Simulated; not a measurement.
# NaBr, Hartree-Fock: a self-consistent calculation at fixed positions

Program: an electronic-structure code (development build), plane waves with its own PAW datasets. The cell is a known structure type with other elements put in, at an estimated volume. It was generated, and needn't be a real material.

## Input

Lengths are in Å, energies in eV and positions fractional. Keys for the starting density, mixing and convergence are left out.

```yaml
crystal:
  lattice:
    - [0.0, 3.045673, 3.045673]
    - [3.045673, 0.0, 3.045673]
    - [3.045673, 3.045673, 0.0]
  atoms:
    - { symbol: Na, position: [0.0, 0.0, 0.0] }
    - { symbol: Br, position: [0.5, 0.5, 0.5] }
kpoints:
  mp_grid: { grid: [3, 3, 3], shift: [0, 0, 0] }
magnetization:
  spin_polarized: false
scf:
  occupations: { method: fermi_dirac }
hamiltonian:
  pseudopotentials: { kind: paw }
  xc: hf
basis:
  ecutwfc: 420
```

## Result

The hybrid ran on the mesh above. Its free energy and density were then corrected to a 5×5×5 mesh, by adding the change that a PBE run showed between the two meshes.

- Free energy: -4224.7338 eV per cell, -2112.3669 eV per atom (its zero depends on the PAW datasets)
- Valence electrons: 16
- k-points at the start of the run: 4
- Spin: not polarised

Electrons near each atom are the smooth valence density's integral over a sphere (radii in Å: Na 1.40, Br 1.40). The spheres may overlap, only waves up to 11 Å⁻¹ are summed, and the values aren't ionic charges.

| Atom | Electrons |
|---|---|
| Na 1 | 8.16 |
| Br 2 | 6.16 |

Long-wave Fourier components of the smooth valence density, as its integral over the cell times exp(-iG·r), in electrons:

| h k l | d, Å | Re | Im |
|---|---|---|---|
| 0 0 1 | 3.517 | 3.27 | 0.00 |
| 0 1 0 | 3.517 | 3.27 | 0.00 |
| 1 0 0 | 3.517 | 3.27 | 0.00 |
| 1 1 1 | 3.517 | 3.27 | 0.00 |
| 0 1 1 | 3.046 | 9.68 | 0.00 |
| 1 0 1 | 3.046 | 9.68 | 0.00 |
| 1 1 0 | 3.046 | 9.68 | 0.00 |
| 0 1 -1 | 2.154 | 6.70 | 0.00 |
| 1 0 -1 | 2.154 | 6.70 | 0.00 |
| 1 1 2 | 2.154 | 6.70 | 0.00 |
| 1 -1 0 | 2.154 | 6.70 | 0.00 |
| 1 2 1 | 2.154 | 6.70 | 0.00 |
| 2 1 1 | 2.154 | 6.70 | 0.00 |
| 0 1 2 | 1.837 | 4.67 | 0.00 |

This state isn't known to be the ground state.
